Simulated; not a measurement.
# Rh4Pr2, PBE: a self-consistent calculation at fixed positions

Program: an electronic-structure code (development build), plane waves with its own PAW datasets. The cell matches entry 1538206 of the Crystallography Open Database, at 1.016 times its volume per atom.

## Input

Lengths are in Å, energies in eV and positions fractional. Keys for the starting density, mixing and convergence are left out.

```yaml
crystal:
  lattice:
    - [0.0, 3.81169788, 3.81169788]
    - [3.81169788, 0.0, 3.81169788]
    - [3.81169788, 3.81169788, 0.0]
  atoms:
    - { symbol: Rh, position: [0.625, 0.625, 0.625], spin: 0.05 }
    - { symbol: Rh, position: [0.125, 0.625, 0.625], spin: 0.05 }
    - { symbol: Rh, position: [0.625, 0.625, 0.125], spin: 0.05 }
    - { symbol: Rh, position: [0.625, 0.125, 0.625], spin: 0.05 }
    - { symbol: Pr, position: [0.0, 0.0, 0.0], spin: 0.0 }
    - { symbol: Pr, position: [0.25, 0.25, 0.25], spin: 0.0 }
kpoints:
  mp_grid: { grid: [4, 4, 4], shift: [0.0, 0.0, 0.0] }
magnetization:
  spin_polarized: true
scf:
  occupations: { method: fermi_dirac }
hamiltonian:
  pseudopotentials: { kind: paw }
  xc: pbe
basis:
  ecutwfc: 420
```

## Result

- Free energy: -39484.8657 eV per cell, -6580.8110 eV per atom (its zero depends on the PAW datasets)
- Valence electrons: 94
- Spin: collinear
- Total spin moment of the cell: about -3.5 μB

Electrons near each atom are the smooth valence density's integral over a sphere (radii in Å: Rh 1.40, Pr 1.40). The spheres may overlap, only waves up to 11 Å⁻¹ are summed, and the values aren't ionic charges. The spin moments are the program's own, from other spheres that don't overlap.

| Atom | Electrons | Spin moment, μB |
|---|---|---|
| Rh 1 | 16.33 | 0.17 |
| Rh 2 | 16.33 | 0.17 |
| Rh 3 | 16.33 | 0.17 |
| Rh 4 | 16.33 | 0.17 |
| Pr 5 | 10.55 | -1.97 |
| Pr 6 | 10.55 | -1.97 |

Long-wave Fourier components of the smooth valence density, as its integral over the cell times exp(-iG·r), in electrons:

| h k l | d, Å | Re | Im |
|---|---|---|---|
| 0 0 1 | 4.401 | -10.7 | 10.7 |
| 0 1 0 | 4.401 | -10.7 | 10.7 |
| 1 0 0 | 4.401 | -10.7 | 10.7 |
| 1 1 1 | 4.401 | -10.7 | -10.7 |
| 1 2 1 | 2.695 | 9.36 | 0.00 |
| 2 1 1 | 2.695 | 9.36 | 0.00 |
| 0 1 -1 | 2.695 | 9.36 | 0.00 |
| 1 0 -1 | 2.695 | 9.36 | 0.00 |
| 1 1 2 | 2.695 | 9.36 | 0.00 |
| 1 -1 0 | 2.695 | 9.36 | 0.00 |
| 0 1 2 | 2.299 | 15.0 | 15.0 |
| 0 2 1 | 2.299 | 15.0 | 15.0 |
| 1 0 2 | 2.299 | 15.0 | 15.0 |
| 1 1 -1 | 2.299 | 15.0 | -15.0 |

This state isn't known to be the ground state. An open f shell has many self-consistent states, and a run often ends in a higher one.
